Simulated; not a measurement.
# Ru, HSE06: a self-consistent calculation at fixed positions

Program: an electronic-structure code (development build), plane waves with its own PAW datasets. The cell is a known structure type with other elements put in, at an estimated volume. It was generated, and needn't be a real material.

## Input

Lengths are in Å, energies in eV and positions fractional. Keys for the starting density, mixing and convergence are left out.

```yaml
crystal:
  lattice:
    - [0.0, 1.929328, 1.929328]
    - [1.929328, 0.0, 1.929328]
    - [1.929328, 1.929328, 0.0]
  atoms:
    - { symbol: Ru, position: [0.0, 0.0, 0.0] }
kpoints:
  mp_grid: { grid: [5, 5, 5], shift: [0, 0, 0] }
magnetization:
  spin_polarized: false
scf:
  occupations: { method: fermi_dirac }
hamiltonian:
  pseudopotentials: { kind: paw }
  xc: hse06
basis:
  ecutwfc: 420
```

## Result

The hybrid ran on the mesh above. Its free energy and density were then corrected to a 8×8×8 mesh, by adding the change that a PBE run showed between the two meshes.

- Free energy: -5880.1375 eV per cell, -5880.1375 eV per atom (its zero depends on the PAW datasets)
- Valence electrons: 16
- k-points at the start of the run: 10
- Spin: not polarised

Electrons near each atom are the smooth valence density's integral over a sphere (radii in Å: Ru 1.40). The spheres may overlap, only waves up to 11 Å⁻¹ are summed, and the values aren't ionic charges.

| Atom | Electrons |
|---|---|
| Ru 1 | 15.24 |

Long-wave Fourier components of the smooth valence density, as its integral over the cell times exp(-iG·r), in electrons:

| h k l | d, Å | Re | Im |
|---|---|---|---|
| 0 0 1 | 2.228 | 6.75 | 0.00 |
| 0 1 0 | 2.228 | 6.75 | 0.00 |
| 1 0 0 | 2.228 | 6.75 | 0.00 |
| 1 1 1 | 2.228 | 6.75 | 0.00 |
| 0 1 1 | 1.929 | 5.36 | 0.00 |
| 1 0 1 | 1.929 | 5.36 | 0.00 |
| 1 1 0 | 1.929 | 5.36 | 0.00 |
| 0 1 -1 | 1.364 | 2.34 | 0.00 |
| 1 0 -1 | 1.364 | 2.34 | 0.00 |
| 1 1 2 | 1.364 | 2.34 | 0.00 |
| 1 2 1 | 1.364 | 2.34 | 0.00 |
| 1 -1 0 | 1.364 | 2.34 | 0.00 |
| 2 1 1 | 1.364 | 2.34 | 0.00 |
| 0 1 2 | 1.163 | 1.20 | 0.00 |

This state isn't known to be the ground state.
